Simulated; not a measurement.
# Ce4Os8, PBE: a self-consistent calculation at fixed positions

Program: an electronic-structure code (development build), plane waves with its own PAW datasets. The cell is disordered. It was generated, and needn't be a real material.

## Input

Lengths are in Å, energies in eV and positions fractional. Keys for the starting density, mixing and convergence are left out.

```yaml
crystal:
  lattice:
    - [5.297107, 0.407392, 0.443794]
    - [-0.794693, 6.282226, -1.619163]
    - [0.698415, 1.298156, 6.362915]
  atoms:
    - { symbol: Ce, position: [0.902578, 0.480548, 0.273671] }
    - { symbol: Ce, position: [0.452607, 0.758429, 0.298756] }
    - { symbol: Ce, position: [0.129627, 0.539608, 0.672143] }
    - { symbol: Ce, position: [0.717582, 0.855726, 0.80125] }
    - { symbol: Os, position: [0.25516, 0.175939, 0.897211] }
    - { symbol: Os, position: [0.07345, 0.129693, 0.587564] }
    - { symbol: Os, position: [0.390525, 0.346515, 0.199317] }
    - { symbol: Os, position: [0.578604, 0.445319, 0.790524] }
    - { symbol: Os, position: [0.203067, 0.820634, 0.982088] }
    - { symbol: Os, position: [0.532418, 0.103347, 0.547946] }
    - { symbol: Os, position: [0.953814, 0.89459, 0.327127] }
    - { symbol: Os, position: [0.722403, 0.105939, 0.150103] }
kpoints:
  mp_grid: { grid: [4, 3, 3], shift: [0.0, 0.5, 0.5] }
magnetization:
  spin_polarized: false
scf:
  occupations: { method: fermi_dirac }
  lower_state_search: "off"
hamiltonian:
  pseudopotentials: { kind: paw }
  xc: pbe
basis:
  ecutwfc: 420
```

## Result

- Free energy: -117370.5300 eV per cell, -9780.8775 eV per atom (its zero depends on the PAW datasets)
- Energy extrapolated to zero smearing: -117370.2577 eV per cell
- Valence electrons: 176
- k-points at the start of the run: 19
- Spin: not polarised

Electrons near each atom are the smooth valence density's integral over a sphere (radii in Å: Ce 1.40, Os 1.40). The spheres may overlap, only waves up to 11 Å⁻¹ are summed, and the values aren't ionic charges.

| Atom | Electrons |
|---|---|
| Ce 1 | 9.74 |
| Ce 2 | 9.92 |
| Ce 3 | 9.79 |
| Ce 4 | 9.85 |
| Os 5 | 15.46 |
| Os 6 | 15.33 |
| Os 7 | 15.19 |
| Os 8 | 14.99 |
| Os 9 | 15.27 |
| Os 10 | 15.23 |
| Os 11 | 15.48 |
| Os 12 | 15.32 |

Long-wave Fourier components of the smooth valence density, as the integral over the cell of the density times exp(-iG·r), in electrons:

| h k l | d, Å | Re | Im |
|---|---|---|---|
| 0 1 0 | 6.513 | 21.7 | -16.5 |
| 0 0 1 | 6.388 | 3.63 | -3.05 |
| 1 0 0 | 5.212 | -6.19 | -9.69 |
| 0 1 -1 | 4.681 | -11.2 | 8.46 |
| 1 0 1 | 4.501 | 1.86 | -13.6 |
| 0 1 1 | 4.449 | 1.31 | -0.99 |
| 1 -1 0 | 4.186 | 13.3 | -10.3 |
| 1 1 0 | 3.962 | 6.43 | 18.1 |
| 1 -1 1 | 3.858 | 7.25 | 0.39 |
| 1 0 -1 | 3.694 | -17.1 | -5.25 |
| 1 1 1 | 3.565 | 25.3 | -7.19 |
| 0 2 0 | 3.256 | 2.18 | 0.47 |
| 1 -1 -1 | 3.228 | -5.05 | -14.8 |
| 1 1 -1 | 3.199 | -7.10 | 8.15 |

This state isn't known to be the ground state. Spin polarisation was switched off, and a magnetic state may lie much lower.
